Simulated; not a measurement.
# Nb4Ni4Ge4, revPBE: a self-consistent calculation at fixed positions

Program: an electronic-structure code (development build), plane waves with its own PAW datasets. The cell is a slab in vacuum. It was generated, and needn't be a real material.

## Input

Lengths are in Å, energies in eV and positions fractional. Keys for the starting density, mixing and convergence are left out.

```yaml
crystal:
  lattice:
    - [3.768098, 0.0, 0.0]
    - [0.179795, 7.514884, 0.0]
    - [0.0, 0.0, 22.39641662]
  atoms:
    - { symbol: Nb, position: [0.259544, 0.665816, 0.39158498] }
    - { symbol: Nb, position: [0.708303, 0.184602, 0.51289363] }
    - { symbol: Nb, position: [0.208095, 0.836954, 0.5339971] }
    - { symbol: Nb, position: [0.738081, 0.339926, 0.379525] }
    - { symbol: Ni, position: [0.284018, 0.088968, 0.42808899] }
    - { symbol: Ni, position: [0.707478, 0.576337, 0.47655463] }
    - { symbol: Ni, position: [0.228255, 0.419421, 0.57226678] }
    - { symbol: Ni, position: [0.759066, 0.922038, 0.620475] }
    - { symbol: Ge, position: [0.263134, 0.380681, 0.46112373] }
    - { symbol: Ge, position: [0.732536, 0.881402, 0.45028156] }
    - { symbol: Ge, position: [0.225087, 0.112984, 0.61133184] }
    - { symbol: Ge, position: [0.694671, 0.602321, 0.58920131] }
kpoints:
  mp_grid: { grid: [5, 3, 1], shift: [0.0, 0.5, 0.0] }
magnetization:
  spin_polarized: false
scf:
  occupations: { method: fermi_dirac }
  lower_state_search: "off"
hamiltonian:
  pseudopotentials: { kind: paw }
  xc: revpbe
efield:
  axis: 3
  dipole_correction: true
  amplitude: -0.185
basis:
  ecutwfc: 420
```

## Result

- Free energy: -58795.2815 eV per cell, -4899.6068 eV per atom (its zero depends on the PAW datasets)
- Energy extrapolated to zero smearing: -58795.0719 eV per cell
- Valence electrons: 180
- k-points at the start of the run: 8
- Spin: not polarised

Electrons near each atom are the smooth valence density's integral over a sphere (radii in Å: Nb 1.40, Ni 1.38, Ge 1.40). The spheres may overlap, only waves up to 11 Å⁻¹ are summed, and the values aren't ionic charges.

| Atom | Electrons |
|---|---|
| Nb 1 | 11.11 |
| Nb 2 | 11.26 |
| Nb 3 | 11.23 |
| Nb 4 | 11.14 |
| Ni 5 | 17.76 |
| Ni 6 | 17.93 |
| Ni 7 | 17.70 |
| Ni 8 | 17.59 |
| Ge 9 | 13.63 |
| Ge 10 | 13.35 |
| Ge 11 | 13.03 |
| Ge 12 | 13.04 |

Long-wave Fourier components of the smooth valence density, as the integral over the cell of the density times exp(-iG·r), in electrons:

| h k l | d, Å | Re | Im |
|---|---|---|---|
| 0 0 1 | 22.396 | -157 | 5.35 |
| 0 0 2 | 11.198 | 97.3 | -6.55 |
| 0 1 0 | 7.515 | -2.49 | -2.67 |
| 0 0 3 | 7.465 | -28.9 | 1.22 |
| 0 1 1 | 7.125 | 0.02 | 11.6 |
| 0 1 -1 | 7.125 | 8.80 | -7.00 |
| 0 1 2 | 6.240 | -2.76 | -11.3 |
| 0 1 -2 | 6.240 | -15.1 | 8.58 |
| 0 0 4 | 5.599 | -22.2 | 9.87 |
| 0 1 3 | 5.296 | 8.53 | 0.11 |
| 0 1 -3 | 5.296 | 17.4 | 0.34 |
| 0 1 4 | 4.490 | -12.9 | 15.7 |
| 0 1 -4 | 4.490 | -14.0 | -13.8 |
| 0 0 5 | 4.479 | 42.5 | -22.8 |

This state isn't known to be the ground state. Spin polarisation was switched off, and a magnetic state may lie much lower.
